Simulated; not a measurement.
# LaB6, PBE: a self-consistent calculation at fixed positions

Program: an electronic-structure code (development build), plane waves with its own PAW datasets. The cell is strained, with displaced atoms. It was generated, and needn't be a real material.

## Input

Lengths are in Å, energies in eV and positions fractional. Keys for the starting density, mixing and convergence are left out.

```yaml
crystal:
  lattice:
    - [4.132357, 0.014394, 0.01488]
    - [0.014394, 4.173533, -0.03468]
    - [0.01488, -0.03468, 4.212583]
  atoms:
    - { symbol: La, position: [0.005057, 0.026927, 0.015804] }
    - { symbol: B, position: [0.210673, 0.468247, 0.480646] }
    - { symbol: B, position: [0.449141, 0.186471, 0.489892] }
    - { symbol: B, position: [0.833335, 0.513003, 0.525191] }
    - { symbol: B, position: [0.494876, 0.770501, 0.516139] }
    - { symbol: B, position: [0.490456, 0.47557, 0.198041] }
    - { symbol: B, position: [0.451213, 0.490287, 0.831861] }
kpoints:
  mp_grid: { grid: [4, 4, 4], shift: [0.5, 0.5, 0.0] }
magnetization:
  spin_polarized: false
scf:
  occupations: { method: fermi_dirac }
  lower_state_search: "off"
hamiltonian:
  pseudopotentials: { kind: paw }
  xc: pbe
basis:
  ecutwfc: 420
```

## Result

- Free energy: -7187.6508 eV per cell, -1026.8073 eV per atom (its zero depends on the PAW datasets)
- Energy extrapolated to zero smearing: -7187.6255 eV per cell
- Valence electrons: 29
- k-points at the start of the run: 32
- Spin: not polarised

Electrons near each atom are the smooth valence density's integral over a sphere (radii in Å: La 1.40, B 1.15). The spheres may overlap, only waves up to 11 Å⁻¹ are summed, and the values aren't ionic charges.

| Atom | Electrons |
|---|---|
| La 1 | 8.23 |
| B 2 | 4.02 |
| B 3 | 3.51 |
| B 4 | 3.21 |
| B 5 | 3.45 |
| B 6 | 3.65 |
| B 7 | 3.41 |

Long-wave Fourier components of the smooth valence density, as its integral over the cell times exp(-iG·r), in electrons:

| h k l | d, Å | Re | Im |
|---|---|---|---|
| 0 0 1 | 4.212 | -0.28 | -0.66 |
| 0 1 0 | 4.173 | -0.90 | -1.62 |
| 1 0 0 | 4.132 | -0.24 | -1.90 |
| 0 1 -1 | 2.989 | 5.25 | -0.40 |
| 1 0 1 | 2.960 | 4.27 | 0.15 |
| 1 1 0 | 2.947 | 3.94 | -0.17 |
| 0 1 1 | 2.940 | 4.13 | -1.01 |
| 1 0 -1 | 2.939 | 4.44 | 0.54 |
| 1 -1 0 | 2.926 | 5.46 | 0.93 |
| 1 -1 1 | 2.422 | 3.87 | -0.17 |
| 1 1 -1 | 2.422 | 4.83 | 0.20 |
| 1 1 1 | 2.407 | 5.24 | -0.55 |
| 1 -1 -1 | 2.384 | 4.01 | 0.66 |
| 0 0 2 | 2.106 | 3.43 | -0.23 |

This state isn't known to be the ground state.
